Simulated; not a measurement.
# O6Ba2Co2, PBE: a self-consistent calculation at fixed positions

Program: an electronic-structure code (development build), plane waves with its own PAW datasets. The cell matches entry 4124649 of the Crystallography Open Database, at 1.008 times its volume per atom.

## Input

Lengths are in Å, energies in eV and positions fractional. Keys for the starting density, mixing and convergence are left out.

```yaml
crystal:
  lattice:
    - [2.802671, 4.854367, 0.0]
    - [-2.802671, 4.854367, 0.0]
    - [0.0, 0.0, 4.833229]
  atoms:
    - { symbol: O, position: [0.83333, 0.83333, 0.25] }
    - { symbol: O, position: [0.16667, 0.66666, 0.75] }
    - { symbol: O, position: [0.33334, 0.83333, 0.25] }
    - { symbol: O, position: [0.16667, 0.16667, 0.75] }
    - { symbol: O, position: [0.83333, 0.33334, 0.25] }
    - { symbol: O, position: [0.66666, 0.16667, 0.75] }
    - { symbol: Ba, position: [0.3333, 0.3334, 0.25] }
    - { symbol: Ba, position: [0.6666, 0.6667, 0.75] }
    - { symbol: Co, position: [0.0, 0.0, 0.0] }
    - { symbol: Co, position: [0.0, 0.0, 0.5] }
kpoints:
  mp_grid: { grid: [4, 4, 4], shift: [0.0, 0.0, 0.5] }
magnetization:
  spin_polarized: false
scf:
  occupations: { method: fermi_dirac }
  lower_state_search: "off"
hamiltonian:
  pseudopotentials: { kind: paw }
  xc: pbe
basis:
  ecutwfc: 420
```

## Result

- Free energy: -25557.7676 eV per cell, -2555.7768 eV per atom (its zero depends on the PAW datasets)
- Energy extrapolated to zero smearing: -25557.6266 eV per cell
- Valence electrons: 90
- k-points at the start of the run: 14
- Spin: not polarised

Electrons near each atom are the smooth valence density's integral over a sphere (radii in Å: O 0.95, Ba 1.40, Co 1.39). The spheres may overlap, only waves up to 11 Å⁻¹ are summed, and the values aren't ionic charges.

| Atom | Electrons |
|---|---|
| O 1 | 5.55 |
| O 2 | 5.55 |
| O 3 | 5.55 |
| O 4 | 5.55 |
| O 5 | 5.55 |
| O 6 | 5.55 |
| Ba 7 | 7.36 |
| Ba 8 | 7.36 |
| Co 9 | 17.20 |
| Co 10 | 17.20 |

Long-wave Fourier components of the smooth valence density, as its integral over the cell times exp(-iG·r), in electrons:

| h k l | d, Å | Re | Im |
|---|---|---|---|
| 0 1 0 | 4.854 | 28.6 | 0.00 |
| 1 0 0 | 4.854 | 28.6 | 0.00 |
| 1 1 0 | 4.854 | 28.6 | 0.00 |
| 0 1 1 | 3.425 | 0.88 | 0.00 |
| 0 1 -1 | 3.425 | -0.88 | 0.00 |
| 1 0 1 | 3.425 | 0.88 | 0.00 |
| 1 0 -1 | 3.425 | -0.88 | 0.00 |
| 1 1 1 | 3.425 | -0.88 | 0.00 |
| 1 1 -1 | 3.425 | 0.88 | 0.00 |
| 1 -1 0 | 2.803 | 21.4 | 0.00 |
| 1 2 0 | 2.803 | 21.4 | 0.00 |
| 2 1 0 | 2.803 | 21.4 | 0.00 |
| 0 2 0 | 2.427 | 8.67 | 0.00 |
| 2 0 0 | 2.427 | 8.67 | 0.00 |

This state isn't known to be the ground state.
